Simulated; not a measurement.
# Cs2K2Cu2S6, r2SCAN: a self-consistent calculation at fixed positions

Program: an electronic-structure code (development build), plane waves with its own PAW datasets. The cell is disordered. It was generated, and needn't be a real material.

## Input

Lengths are in Å, energies in eV and positions fractional. Keys for the starting density, mixing and convergence are left out.

```yaml
crystal:
  lattice:
    - [7.461293, -0.997422, 1.295512]
    - [-1.295074, 5.792314, 0.701631]
    - [0.217199, -0.241302, 7.999359]
  atoms:
    - { symbol: Cs, position: [0.510169, 0.023629, 0.463997] }
    - { symbol: Cs, position: [0.151214, 0.233512, 0.09074] }
    - { symbol: K, position: [0.920676, 0.757069, 0.832949] }
    - { symbol: K, position: [0.483944, 0.883941, 0.947266] }
    - { symbol: Cu, position: [0.786967, 0.65071, 0.490587] }
    - { symbol: Cu, position: [0.963606, 0.151727, 0.525508] }
    - { symbol: S, position: [0.461097, 0.553308, 0.277707] }
    - { symbol: S, position: [0.560984, 0.391808, 0.801467] }
    - { symbol: S, position: [0.876788, 0.242375, 0.831458] }
    - { symbol: S, position: [0.121495, 0.703917, 0.250185] }
    - { symbol: S, position: [0.822806, 0.46824, 0.188827] }
    - { symbol: S, position: [0.350072, 0.443024, 0.629668] }
kpoints:
  mp_grid: { grid: [3, 3, 3], shift: [0.5, 0.0, 0.0] }
magnetization:
  spin_polarized: false
scf:
  occupations: { method: methfessel_paxton, width: 0.0149 }
  lower_state_search: "off"
hamiltonian:
  pseudopotentials: { kind: paw }
  xc: r2scan
basis:
  ecutwfc: 500
```

## Result

- Free energy: -33155.6733 eV per cell, -2762.9728 eV per atom (its zero depends on the PAW datasets)
- Energy extrapolated to zero smearing: -33155.6732 eV per cell
- Valence electrons: 110
- k-points at the start of the run: 14
- Spin: not polarised

Electrons near each atom are the smooth valence density's integral over a sphere (radii in Å: Cs 1.40, K 1.40, Cu 1.40, S 1.32). The spheres may overlap, only waves up to 11 Å⁻¹ are summed, and the values aren't ionic charges.

| Atom | Electrons |
|---|---|
| Cs 1 | 6.72 |
| Cs 2 | 6.74 |
| K 3 | 7.89 |
| K 4 | 7.87 |
| Cu 5 | 17.98 |
| Cu 6 | 18.01 |
| S 7 | 5.06 |
| S 8 | 5.16 |
| S 9 | 5.17 |
| S 10 | 5.11 |
| S 11 | 5.09 |
| S 12 | 5.06 |

Long-wave Fourier components of the smooth valence density, as its integral over the cell times exp(-iG·r), in electrons:

| h k l | d, Å | Re | Im |
|---|---|---|---|
| 0 0 1 | 7.747 | -23.7 | 3.76 |
| 1 0 0 | 7.031 | 14.6 | 20.4 |
| 1 0 1 | 5.965 | -18.9 | -16.8 |
| 0 1 0 | 5.596 | -6.09 | 0.47 |
| 1 -1 0 | 5.365 | 15.1 | 2.23 |
| 0 1 1 | 4.917 | 6.13 | 6.93 |
| 1 0 -1 | 4.679 | -5.08 | -18.4 |
| 1 -1 1 | 4.478 | -18.2 | 2.85 |
| 1 -1 -1 | 4.346 | -13.9 | -6.63 |
| 0 1 -1 | 4.232 | -3.32 | -4.22 |
| 0 0 2 | 3.873 | 23.8 | 4.13 |
| 1 0 2 | 3.799 | -0.56 | 6.51 |
| 1 1 0 | 3.791 | -5.70 | -16.1 |
| 1 1 1 | 3.773 | -5.03 | 10.8 |

This state isn't known to be the ground state.
